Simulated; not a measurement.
# Ag2Nd2, PBE +U: a self-consistent calculation at fixed positions

Program: an electronic-structure code (development build), plane waves with its own PAW datasets. The cell is strained, with displaced atoms. It was generated, and needn't be a real material.

## Input

Lengths are in Å, energies in eV and positions fractional. Keys for the starting density, mixing and convergence are left out.

```yaml
crystal:
  lattice:
    - [7.599263, 0.089235, -0.03497]
    - [0.044618, 3.985552, 0.034923]
    - [-0.017485, 0.034923, 3.781606]
  atoms:
    - { symbol: Ag, position: [0.993522, 0.090868, 0.986278] }
    - { symbol: Ag, position: [0.503283, 0.017697, 0.108866] }
    - { symbol: Nd, position: [0.22726, 0.438584, 0.473279], spin: 3.0 }
    - { symbol: Nd, position: [0.767238, 0.385295, 0.535294], spin: 3.0 }
kpoints:
  mp_grid: { grid: [3, 5, 5], shift: [0.5, 0.5, 0.0] }
magnetization:
  spin_polarized: true
scf:
  occupations: { method: fermi_dirac }
hamiltonian:
  pseudopotentials: { kind: paw }
  xc: pbe
  hubbard: { projectors: atomic, sites: [{ species: Nd, l: f, u_eff: 7.11 }] }
basis:
  ecutwfc: 420
```

## Result

- Free energy: -29841.3933 eV per cell, -7460.3483 eV per atom (its zero depends on the PAW datasets)
- Energy extrapolated to zero smearing: -29841.3321 eV per cell
- Valence electrons: 66
- k-points at the start of the run: 38
- Spin: collinear
- Total spin moment of the cell: about 6.8 μB

Electrons near each atom are the smooth valence density's integral over a sphere (radii in Å: Ag 1.40, Nd 1.40). The spheres may overlap, only waves up to 11 Å⁻¹ are summed, and the values aren't ionic charges. The spin moments are the program's own, from other spheres that don't overlap.

| Atom | Electrons | Spin moment, μB |
|---|---|---|
| Ag 1 | 18.21 | 0.01 |
| Ag 2 | 18.02 | 0.02 |
| Nd 3 | 11.42 | 3.10 |
| Nd 4 | 11.48 | 3.03 |

Long-wave Fourier components of the smooth valence density, as its integral over the cell times exp(-iG·r), in electrons:

| h k l | d, Å | Re | Im |
|---|---|---|---|
| 1 0 0 | 7.598 | 3.03 | 1.15 |
| 0 1 0 | 3.984 | 12.9 | -18.8 |
| 2 0 0 | 3.799 | 13.1 | 0.04 |
| 0 0 1 | 3.781 | 9.60 | -7.53 |
| 1 1 0 | 3.562 | -1.33 | -4.95 |
| 1 -1 0 | 3.495 | -6.33 | 9.01 |
| 1 0 -1 | 3.398 | 3.90 | -9.06 |
| 1 0 1 | 3.372 | -1.48 | 10.7 |
| 2 1 0 | 2.782 | 31.8 | -0.97 |
| 0 1 1 | 2.768 | 28.7 | -8.17 |
| 2 -1 0 | 2.718 | 29.8 | 2.82 |
| 0 1 -1 | 2.718 | 27.8 | 4.96 |
| 2 0 -1 | 2.693 | 31.9 | 7.57 |
| 2 0 1 | 2.667 | 29.7 | -5.58 |

This state isn't known to be the ground state. An open f shell has many self-consistent states, and a run often ends in a higher one.
